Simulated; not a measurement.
# Ta3TeGa, B3LYP: a self-consistent calculation at fixed positions

Program: an electronic-structure code (development build), plane waves with its own PAW datasets. The system is an isolated atom, molecule or cluster in a periodic box.

## Input

Lengths are in Å, energies in eV and positions fractional. Keys for the starting density, mixing and convergence are left out.

```yaml
crystal:
  lattice:
    - [14.529082, 0.0, 0.0]
    - [0.0, 14.529082, 0.0]
    - [0.0, 0.0, 14.529082]
  atoms:
    - { symbol: Ta, position: [0.473345159, 0.313162456, 0.473345159] }
    - { symbol: Te, position: [0.5, 0.5, 0.5] }
    - { symbol: Ta, position: [0.686837544, 0.526654841, 0.473345159] }
    - { symbol: Ta, position: [0.473345159, 0.526654841, 0.686837544] }
    - { symbol: Ga, position: [0.403942518, 0.596057482, 0.403942518] }
kpoints:
  mp_grid: { grid: [1, 1, 1], shift: [0, 0, 0] }
magnetization:
  spin_polarized: false
scf:
  occupations: { method: fermi_dirac }
hamiltonian:
  pseudopotentials: { kind: paw }
  xc: b3lyp
basis:
  ecutwfc: 420
```

## Result

- Free energy: -40597.6480 eV per cell, -8119.5296 eV per atom (its zero depends on the PAW datasets)
- Valence electrons: 68
- k-points at the start of the run: 1
- Spin: not polarised

Electrons near each atom are the smooth valence density's integral over a sphere (radii in Å: Ta 1.40, Te 1.40, Ga 1.40). The spheres may overlap, only waves up to 11 Å⁻¹ are summed, and the values aren't ionic charges.

| Atom | Electrons |
|---|---|
| Ta 1 | 10.73 |
| Te 2 | 14.37 |
| Ta 3 | 10.73 |
| Ta 4 | 10.73 |
| Ga 5 | 11.75 |

Long-wave Fourier components of the smooth valence density, as its integral over the cell times exp(-iG·r), in electrons:

| h k l | d, Å | Re | Im |
|---|---|---|---|
| 0 0 1 | 14.529 | -55.5 | 0.18 |
| 0 1 0 | 14.529 | -55.5 | -0.18 |
| 1 0 0 | 14.529 | -55.5 | 0.18 |
| 0 1 1 | 10.274 | 45.2 | 0.00 |
| 0 1 -1 | 10.274 | 43.9 | 4.82 |
| 1 0 1 | 10.274 | 43.9 | -4.82 |
| 1 0 -1 | 10.274 | 45.2 | 0.00 |
| 1 1 0 | 10.274 | 45.2 | 0.00 |
| 1 -1 0 | 10.274 | 43.9 | -4.82 |
| 1 1 1 | 8.388 | -34.6 | 2.92 |
| 1 1 -1 | 8.388 | -34.6 | -2.92 |
| 1 -1 1 | 8.388 | -35.3 | 14.2 |
| 1 -1 -1 | 8.388 | -34.6 | 2.92 |
| 0 0 2 | 7.264 | 31.9 | 10.5 |

This state isn't known to be the ground state.
